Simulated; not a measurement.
# Bi2Cd2I2S4, revPBE with spin-orbit coupling: a self-consistent calculation at fixed positions

Program: an electronic-structure code (development build), plane waves with its own PAW datasets. The cell is a known structure type with other elements put in, then strained and with its atoms displaced. It was generated, and needn't be a real material.

## Input

Lengths are in Å, energies in eV and positions fractional. Keys for the starting density, mixing and convergence are left out.

```yaml
crystal:
  lattice:
    - [-0.103283, 3.9097, 0.056358]
    - [6.730476, -2.123116, 0.087861]
    - [-0.020072, -0.140877, -10.482142]
  atoms:
    - { symbol: Bi, position: [0.280285, 0.566894, 0.317498] }
    - { symbol: Bi, position: [0.740126, 0.432032, 0.700964] }
    - { symbol: Cd, position: [0.999728, 0.977762, 0.508057] }
    - { symbol: Cd, position: [0.020987, 0.998791, 0.002534] }
    - { symbol: I, position: [0.348118, 0.692173, 0.930084] }
    - { symbol: I, position: [0.58946, 0.251918, 0.06927] }
    - { symbol: S, position: [0.919798, 0.842142, 0.241511] }
    - { symbol: S, position: [0.014229, 0.114808, 0.737269] }
    - { symbol: S, position: [0.338403, 0.750645, 0.550223] }
    - { symbol: S, position: [0.62076, 0.283372, 0.443941] }
kpoints:
  mp_grid: { grid: [5, 3, 2], shift: [0.0, 0.0, 0.0] }
magnetization:
  noncollinear: true
  spin_orbit: true
scf:
  occupations: { method: fermi_dirac }
hamiltonian:
  pseudopotentials: { kind: paw_fr }
  xc: revpbe
basis:
  ecutwfc: 420
```

## Result

- Free energy: -60090.1939 eV per cell, -6009.0194 eV per atom (its zero depends on the PAW datasets)
- Energy extrapolated to zero smearing: -60090.1916 eV per cell
- Valence electrons: 128
- k-points at the start of the run: 16
- Spin: spinor wavefunctions, with every site's spin moment under 0.01 μB

Electrons near each atom are the smooth valence density's integral over a sphere (radii in Å: Bi 1.40, Cd 1.40, I 1.40, S 1.32). The spheres may overlap, only waves up to 11 Å⁻¹ are summed, and the values aren't ionic charges.

| Atom | Electrons |
|---|---|
| Bi 1 | 12.64 |
| Bi 2 | 12.58 |
| Cd 3 | 18.71 |
| Cd 4 | 18.83 |
| I 5 | 15.14 |
| I 6 | 15.26 |
| S 7 | 5.20 |
| S 8 | 5.18 |
| S 9 | 5.31 |
| S 10 | 5.17 |

Long-wave Fourier components of the smooth valence density, as its integral over the cell times exp(-iG·r), in electrons:

| h k l | d, Å | Re | Im |
|---|---|---|---|
| 0 0 1 | 10.477 | 8.50 | 1.07 |
| 0 1 0 | 6.672 | 13.0 | 2.61 |
| 0 1 -1 | 5.680 | 2.61 | -2.73 |
| 0 1 1 | 5.576 | 5.35 | -3.93 |
| 0 0 2 | 5.238 | 33.2 | -1.11 |
| 0 1 -2 | 4.162 | 56.1 | 10.3 |
| 0 1 2 | 4.080 | 17.1 | -6.37 |
| 1 -1 0 | 3.801 | 12.8 | -4.90 |
| 1 0 0 | 3.696 | 13.0 | -4.37 |
| 1 -1 -1 | 3.599 | -8.18 | 0.89 |
| 1 -1 1 | 3.548 | -2.11 | -2.04 |
| 1 0 -1 | 3.522 | -3.59 | -6.77 |
| 0 0 3 | 3.492 | 18.5 | -1.32 |
| 1 0 1 | 3.450 | -16.8 | 0.11 |

This state isn't known to be the ground state.
